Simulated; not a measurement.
# O4Te2Zr, HSE06: a self-consistent calculation at fixed positions

Program: an electronic-structure code (development build), plane waves with its own PAW datasets. The cell is a known structure type with other elements put in, at an estimated volume. It was generated, and needn't be a real material.

## Input

Lengths are in Å, energies in eV and positions fractional. Keys for the starting density, mixing and convergence are left out.

```yaml
crystal:
  lattice:
    - [0.0, 4.082805, 0.0]
    - [4.082805, 0.0, 0.0]
    - [2.041403, 2.041403, -6.59687]
  atoms:
    - { symbol: O, position: [0.172, 0.172, 0.656] }
    - { symbol: O, position: [0.828, 0.828, 0.344] }
    - { symbol: Te, position: [0.3524, 0.3524, 0.2952] }
    - { symbol: Te, position: [0.6476, 0.6476, 0.7048] }
    - { symbol: Zr, position: [0.0, 0.0, 0.0] }
    - { symbol: O, position: [0.5, 0.0, 0.0] }
    - { symbol: O, position: [0.0, 0.5, 0.0] }
kpoints:
  mp_grid: { grid: [3, 3, 2], shift: [0, 0, 0] }
magnetization:
  spin_polarized: false
scf:
  occupations: { method: fermi_dirac }
hamiltonian:
  pseudopotentials: { kind: paw }
  xc: hse06
basis:
  ecutwfc: 420
```

## Result

The hybrid ran on the mesh above. Its free energy and density were then corrected to a 5×5×3 mesh, by adding the change that a PBE run showed between the two meshes.

- Free energy: -20419.3082 eV per cell, -2917.0440 eV per atom (its zero depends on the PAW datasets)
- Valence electrons: 68
- k-points at the start of the run: 8
- Spin: not polarised

Electrons near each atom are the smooth valence density's integral over a sphere (radii in Å: O 0.95, Te 1.40, Zr 1.40). The spheres may overlap, only waves up to 11 Å⁻¹ are summed, and the values aren't ionic charges.

| Atom | Electrons |
|---|---|
| O 1 | 5.48 |
| O 2 | 5.48 |
| Te 3 | 13.64 |
| Te 4 | 13.64 |
| Zr 5 | 10.34 |
| O 6 | 5.75 |
| O 7 | 5.75 |

Long-wave Fourier components of the smooth valence density, as its integral over the cell times exp(-iG·r), in electrons:

| h k l | d, Å | Re | Im |
|---|---|---|---|
| 0 0 1 | 6.597 | 7.16 | 0.00 |
| 0 1 0 | 3.900 | -1.15 | 0.00 |
| 1 0 0 | 3.900 | -1.15 | 0.00 |
| 0 1 1 | 3.900 | -1.15 | 0.00 |
| 1 0 1 | 3.900 | -1.15 | 0.00 |
| 0 0 2 | 3.298 | -4.70 | 0.00 |
| 0 1 2 | 2.992 | 14.2 | 0.00 |
| 0 1 -1 | 2.992 | 14.2 | 0.00 |
| 1 0 2 | 2.992 | 14.2 | 0.00 |
| 1 0 -1 | 2.992 | 14.2 | 0.00 |
| 1 1 1 | 2.887 | 23.1 | 0.00 |
| 1 -1 0 | 2.887 | 23.1 | 0.00 |
| 1 1 0 | 2.645 | -12.4 | 0.00 |
| 1 1 2 | 2.645 | -12.4 | 0.00 |

This state isn't known to be the ground state.
